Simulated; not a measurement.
# IrY, PBE +U with spin-orbit coupling: a self-consistent calculation at fixed positions

Program: an electronic-structure code (development build), plane waves with its own PAW datasets. The cell is a known structure type with other elements put in, then strained and with its atoms displaced. It was generated, and needn't be a real material.

## Input

Lengths are in Å, energies in eV and positions fractional. Keys for the starting density, mixing and convergence are left out.

```yaml
crystal:
  lattice:
    - [3.790285, -0.112672, 0.111806]
    - [-0.112672, 3.824726, -0.024152]
    - [0.111806, -0.024152, 3.704731]
  atoms:
    - { symbol: Ir, position: [0.006804, 0.015527, 0.967118] }
    - { symbol: "Y", position: [0.516599, 0.516149, 0.493638] }
kpoints:
  mp_grid: { grid: [5, 5, 5], shift: [0.0, 0.0, 0.5] }
magnetization:
  noncollinear: true
  spin_orbit: true
scf:
  occupations: { method: gaussian, width: 0.0175 }
hamiltonian:
  pseudopotentials: { kind: paw_fr }
  xc: pbe
  hubbard:
    projectors: all-electron-ortho-atomic
    sites: [{ species: Ir, l: d, u_eff: 1.34 }]
basis:
  ecutwfc: 420
```

## Result

- Free energy: -15816.1206 eV per cell, -7908.0603 eV per atom (its zero depends on the PAW datasets)
- Energy extrapolated to zero smearing: -15816.1203 eV per cell
- Valence electrons: 28
- k-points at the start of the run: 63
- Spin: spinor wavefunctions, with every site's spin moment under 0.01 μB

Electrons near each atom are the smooth valence density's integral over a sphere (radii in Å: Ir 1.40, Y 1.40). The spheres may overlap, only waves up to 11 Å⁻¹ are summed, and the values aren't ionic charges.

| Atom | Electrons |
|---|---|
| Ir 1 | 15.63 |
| Y 2 | 8.69 |

Eigenvalues of the Hubbard occupation matrices (spin and orbital together):

- Ir 1 5d: 0.70 0.70 0.71 0.71 0.86 0.86 0.91 0.91 0.91 0.91

Long-wave Fourier components of the smooth valence density, as its integral over the cell times exp(-iG·r), in electrons:

| h k l | d, Å | Re | Im |
|---|---|---|---|
| 0 1 0 | 3.820 | 5.57 | -0.52 |
| 1 0 0 | 3.780 | 5.58 | 0.17 |
| 0 0 1 | 3.700 | 5.24 | 2.21 |
| 1 -1 0 | 2.769 | 13.8 | 0.48 |
| 1 0 1 | 2.726 | 13.5 | 1.17 |
| 0 1 -1 | 2.671 | 12.8 | -3.25 |
| 0 1 1 | 2.644 | 13.0 | 0.67 |
| 1 1 0 | 2.611 | 12.7 | -2.07 |
| 1 0 -1 | 2.569 | 12.3 | -2.67 |
| 1 -1 1 | 2.273 | 3.12 | 1.67 |
| 1 1 1 | 2.168 | 3.16 | 0.98 |
| 1 -1 -1 | 2.165 | 3.05 | -0.84 |
| 1 1 -1 | 2.100 | 2.71 | -1.31 |
| 0 2 0 | 1.910 | 7.61 | -1.52 |

A later search on this cell and these settings reached a state 11 meV per atom lower, so the state above isn't the ground state.
